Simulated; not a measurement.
# Si2MgAu2, BLYP: a self-consistent calculation at fixed positions

Program: an electronic-structure code (development build), plane waves with its own PAW datasets. The cell is a known structure type with other elements put in, at an estimated volume. It was generated, and needn't be a real material.

## Input

Lengths are in Å, energies in eV and positions fractional. Keys for the starting density, mixing and convergence are left out.

```yaml
crystal:
  lattice:
    - [0.0, 4.003037, 0.0]
    - [4.003037, 0.0, 0.0]
    - [2.001519, 2.001519, -4.816362]
  atoms:
    - { symbol: Si, position: [0.39, 0.39, 0.22] }
    - { symbol: Si, position: [0.61, 0.61, 0.78] }
    - { symbol: Mg, position: [0.0, 0.0, 0.0] }
    - { symbol: Au, position: [0.75, 0.25, 0.5] }
    - { symbol: Au, position: [0.25, 0.75, 0.5] }
kpoints:
  mp_grid: { grid: [5, 5, 4], shift: [0.0, 0.0, 0.0] }
magnetization:
  spin_polarized: false
scf:
  occupations: { method: fermi_dirac }
  lower_state_search: "off"
hamiltonian:
  pseudopotentials: { kind: paw }
  xc: blyp
basis:
  ecutwfc: 420
```

## Result

- Free energy: -29555.8362 eV per cell, -5911.1672 eV per atom (its zero depends on the PAW datasets)
- Energy extrapolated to zero smearing: -29555.8122 eV per cell
- Valence electrons: 56
- k-points at the start of the run: 33
- Spin: not polarised

Electrons near each atom are the smooth valence density's integral over a sphere (radii in Å: Si 1.40, Mg 1.40, Au 1.40). The spheres may overlap, only waves up to 11 Å⁻¹ are summed, and the values aren't ionic charges.

| Atom | Electrons |
|---|---|
| Si 1 | 4.16 |
| Si 2 | 4.16 |
| Mg 3 | 8.81 |
| Au 4 | 18.36 |
| Au 5 | 18.36 |

Long-wave Fourier components of the smooth valence density, as its integral over the cell times exp(-iG·r), in electrons:

| h k l | d, Å | Re | Im |
|---|---|---|---|
| 0 0 1 | 4.816 | -21.7 | 0.00 |
| 0 1 0 | 3.697 | 4.89 | 0.00 |
| 0 1 1 | 3.697 | 4.90 | 0.00 |
| 1 0 0 | 3.697 | 4.89 | 0.00 |
| 1 0 1 | 3.697 | 4.90 | 0.00 |
| 1 1 1 | 2.831 | -13.5 | 0.00 |
| 1 -1 0 | 2.831 | -13.5 | 0.00 |
| 0 1 2 | 2.505 | 6.90 | 0.00 |
| 0 1 -1 | 2.505 | 6.90 | 0.00 |
| 1 0 2 | 2.505 | 6.90 | 0.00 |
| 1 0 -1 | 2.505 | 6.90 | 0.00 |
| 1 1 0 | 2.440 | 25.5 | 0.00 |
| 1 1 2 | 2.440 | 25.4 | 0.00 |
| 1 -1 1 | 2.440 | 25.4 | 0.00 |

This state isn't known to be the ground state.
